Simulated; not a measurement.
# Er4As4Te4, PBE: a self-consistent calculation at fixed positions

Program: an electronic-structure code (development build), plane waves with its own PAW datasets. The cell is strained, with displaced atoms. It was generated, and needn't be a real material.

## Input

Lengths are in Å, energies in eV and positions fractional. Keys for the starting density, mixing and convergence are left out.

```yaml
crystal:
  lattice:
    - [7.642686, 0.154491, 0.060303]
    - [0.083134, 4.230261, 0.094533]
    - [0.078986, 0.230099, 9.740803]
  atoms:
    - { symbol: Er, position: [0.22734, 0.247458, 0.354564] }
    - { symbol: Er, position: [0.257734, 0.786032, 0.855805] }
    - { symbol: Er, position: [0.717247, 0.258172, 0.142709] }
    - { symbol: Er, position: [0.773649, 0.710541, 0.66171] }
    - { symbol: As, position: [0.087665, 0.199569, 0.053953] }
    - { symbol: As, position: [0.401932, 0.779118, 0.530247] }
    - { symbol: As, position: [0.61346, 0.33185, 0.46156] }
    - { symbol: As, position: [0.940066, 0.746509, 0.976901] }
    - { symbol: Te, position: [0.093748, 0.189046, 0.68002] }
    - { symbol: Te, position: [0.39702, 0.72257, 0.145605] }
    - { symbol: Te, position: [0.553183, 0.24581, 0.853663] }
    - { symbol: Te, position: [0.92065, 0.728838, 0.33458] }
kpoints:
  mp_grid: { grid: [3, 4, 2], shift: [0.5, 0.0, 0.0] }
magnetization:
  spin_polarized: false
scf:
  occupations: { method: fermi_dirac }
  lower_state_search: "off"
hamiltonian:
  pseudopotentials: { kind: paw }
  xc: pbe
basis:
  ecutwfc: 420
```

## Result

- Free energy: -95699.3206 eV per cell, -7974.9434 eV per atom (its zero depends on the PAW datasets)
- Energy extrapolated to zero smearing: -95698.2097 eV per cell
- Valence electrons: 212
- k-points at the start of the run: 14
- Spin: not polarised

Electrons near each atom are the smooth valence density's integral over a sphere (radii in Å: Er 1.40, As 1.40, Te 1.40). The spheres may overlap, only waves up to 11 Å⁻¹ are summed, and the values aren't ionic charges.

| Atom | Electrons |
|---|---|
| Er 1 | 19.96 |
| Er 2 | 20.17 |
| Er 3 | 19.95 |
| Er 4 | 19.90 |
| As 5 | 14.07 |
| As 6 | 13.93 |
| As 7 | 13.90 |
| As 8 | 14.12 |
| Te 9 | 14.23 |
| Te 10 | 14.17 |
| Te 11 | 14.17 |
| Te 12 | 14.14 |

Long-wave Fourier components of the smooth valence density, as its integral over the cell times exp(-iG·r), in electrons:

| h k l | d, Å | Re | Im |
|---|---|---|---|
| 0 0 1 | 9.732 | 6.17 | -1.36 |
| 1 0 0 | 7.638 | 3.15 | -6.70 |
| 1 0 1 | 6.052 | 13.3 | -4.27 |
| 1 0 -1 | 5.966 | 10.2 | -2.79 |
| 0 0 2 | 4.866 | 2.67 | -0.51 |
| 0 1 0 | 4.224 | -0.04 | 1.60 |
| 1 0 2 | 4.131 | 27.6 | -1.95 |
| 1 0 -2 | 4.077 | -37.8 | 0.49 |
| 0 1 1 | 3.941 | -17.2 | 7.24 |
| 2 0 0 | 3.819 | -22.0 | -4.85 |
| 0 1 -1 | 3.812 | 33.7 | -7.63 |
| 1 1 0 | 3.760 | 10.7 | -12.2 |
| 1 -1 0 | 3.637 | 5.62 | -22.3 |
| 2 0 1 | 3.573 | 15.9 | -1.30 |

This state isn't known to be the ground state.
